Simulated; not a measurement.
# Pd3Nd, a composed functional: a self-consistent calculation at fixed positions

Program: an electronic-structure code (development build), plane waves with its own PAW datasets. The cell matches entry 1522672 of the Crystallography Open Database, at 0.970 times its volume per atom.

## Input

Lengths are in Å, energies in eV and positions fractional. Keys for the starting density, mixing and convergence are left out.

```yaml
crystal:
  lattice:
    - [4.08880265, 0.0, 0.0]
    - [0.0, 4.08880265, 0.0]
    - [0.0, 0.0, 4.08880265]
  atoms:
    - { symbol: Pd, position: [0.0, 0.5, 0.5], spin: 1.0 }
    - { symbol: Pd, position: [0.5, 0.0, 0.5], spin: 1.0 }
    - { symbol: Pd, position: [0.5, 0.5, 0.0], spin: 1.0 }
    - { symbol: Nd, position: [0.0, 0.0, 0.0], spin: 3.0 }
kpoints:
  mp_grid: { grid: [5, 5, 5], shift: [0, 0, 0] }
magnetization:
  spin_polarized: true
scf:
  occupations: { method: fermi_dirac }
hamiltonian:
  pseudopotentials: { kind: paw }
  xc:
    exchange: pbe
    correlation: pbe
    exx: { coeff: 0.331, omega: 0.148 }
basis:
  ecutwfc: 420
```

## Result

- Free energy: -28267.3440 eV per cell, -7066.8360 eV per atom (its zero depends on the PAW datasets)
- Energy extrapolated to zero smearing: -28267.3337 eV per cell
- Valence electrons: 68
- k-points at the start of the run: 10
- Spin: collinear
- Total spin moment of the cell: about 3.0 μB

Electrons near each atom are the smooth valence density's integral over a sphere (radii in Å: Pd 1.40, Nd 1.40). The spheres may overlap, only waves up to 11 Å⁻¹ are summed, and the values aren't ionic charges. The spin moments are the program's own, from other spheres that don't overlap.

| Atom | Electrons | Spin moment, μB |
|---|---|---|
| Pd 1 | 17.46 | -0.01 |
| Pd 2 | 17.46 | -0.01 |
| Pd 3 | 17.46 | -0.01 |
| Nd 4 | 11.64 | 2.99 |

Long-wave Fourier components of the smooth valence density, as its integral over the cell times exp(-iG·r), in electrons:

| h k l | d, Å | Re | Im |
|---|---|---|---|
| 0 0 1 | 4.089 | -5.32 | 0.00 |
| 0 1 0 | 4.089 | -5.32 | 0.00 |
| 1 0 0 | 4.089 | -5.32 | 0.00 |
| 0 1 1 | 2.891 | -5.16 | 0.00 |
| 0 1 -1 | 2.891 | -5.16 | 0.00 |
| 1 0 1 | 2.891 | -5.16 | 0.00 |
| 1 0 -1 | 2.891 | -5.16 | 0.00 |
| 1 1 0 | 2.891 | -5.16 | 0.00 |
| 1 -1 0 | 2.891 | -5.16 | 0.00 |
| 1 1 1 | 2.361 | 32.3 | 0.00 |
| 1 1 -1 | 2.361 | 32.3 | 0.00 |
| 1 -1 1 | 2.361 | 32.3 | 0.00 |
| 1 -1 -1 | 2.361 | 32.3 | 0.00 |
| 0 0 2 | 2.044 | 26.3 | 0.00 |

This state isn't known to be the ground state. An open f shell has many self-consistent states, and a run often ends in a higher one.
